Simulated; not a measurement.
# Rb3Cd2As4, PBE: a self-consistent calculation at fixed positions

Program: an electronic-structure code (development build), plane waves with its own PAW datasets. The cell is a known structure type with other elements put in, then strained and with its atoms displaced. It was generated, and needn't be a real material.

## Input

Lengths are in Å, energies in eV and positions fractional. Keys for the starting density, mixing and convergence are left out.

```yaml
crystal:
  lattice:
    - [-0.115463, 4.683855, 0.076172]
    - [9.062902, -2.556046, -0.147809]
    - [3.009201, -0.181193, -6.921516]
  atoms:
    - { symbol: Rb, position: [0.112875, 0.27693, 0.433613] }
    - { symbol: Rb, position: [0.890019, 0.720762, 0.567837] }
    - { symbol: Rb, position: [0.021064, 0.990533, 0.019038] }
    - { symbol: Cd, position: [0.353392, 0.658338, 0.980409] }
    - { symbol: Cd, position: [0.623614, 0.323482, 0.035132] }
    - { symbol: As, position: [0.257585, 0.42793, 0.808668] }
    - { symbol: As, position: [0.802078, 0.563572, 0.191685] }
    - { symbol: As, position: [0.491747, 0.994812, 0.682819] }
    - { symbol: As, position: [0.503446, 0.996269, 0.354035] }
kpoints:
  mp_grid: { grid: [4, 3, 3], shift: [0.5, 0.0, 0.0] }
magnetization:
  spin_polarized: false
scf:
  occupations: { method: fermi_dirac }
  lower_state_search: "off"
hamiltonian:
  pseudopotentials: { kind: paw }
  xc: pbe
basis:
  ecutwfc: 420
```

## Result

- Free energy: -45736.9266 eV per cell, -5081.8807 eV per atom (its zero depends on the PAW datasets)
- Energy extrapolated to zero smearing: -45736.8009 eV per cell
- Valence electrons: 127
- k-points at the start of the run: 18
- Spin: not polarised

Electrons near each atom are the smooth valence density's integral over a sphere (radii in Å: Rb 1.40, Cd 1.40, As 1.40). The spheres may overlap, only waves up to 11 Å⁻¹ are summed, and the values aren't ionic charges.

| Atom | Electrons |
|---|---|
| Rb 1 | 7.49 |
| Rb 2 | 7.49 |
| Rb 3 | 7.48 |
| Cd 4 | 18.68 |
| Cd 5 | 18.73 |
| As 6 | 13.92 |
| As 7 | 13.89 |
| As 8 | 13.89 |
| As 9 | 13.91 |

Long-wave Fourier components of the smooth valence density, as its integral over the cell times exp(-iG·r), in electrons:

| h k l | d, Å | Re | Im |
|---|---|---|---|
| 0 1 0 | 8.212 | -11.1 | -0.52 |
| 0 0 1 | 6.882 | 25.7 | -0.96 |
| 0 1 1 | 6.824 | -32.1 | 0.64 |
| 1 -1 0 | 4.537 | -16.4 | -2.61 |
| 1 0 0 | 4.462 | -27.5 | -3.46 |
| 0 1 -1 | 4.454 | -28.3 | -2.29 |
| 0 2 1 | 4.407 | -17.8 | -0.50 |
| 0 2 0 | 4.106 | 18.2 | 0.85 |
| 1 -1 -1 | 4.065 | 26.1 | -4.47 |
| 1 0 1 | 3.891 | 13.5 | -7.13 |
| 0 1 2 | 3.770 | -0.16 | 2.74 |
| 1 -2 -1 | 3.675 | 31.1 | 5.26 |
| 1 0 -1 | 3.613 | -31.0 | 2.17 |
| 1 -2 0 | 3.613 | -11.8 | 2.13 |

This state isn't known to be the ground state.
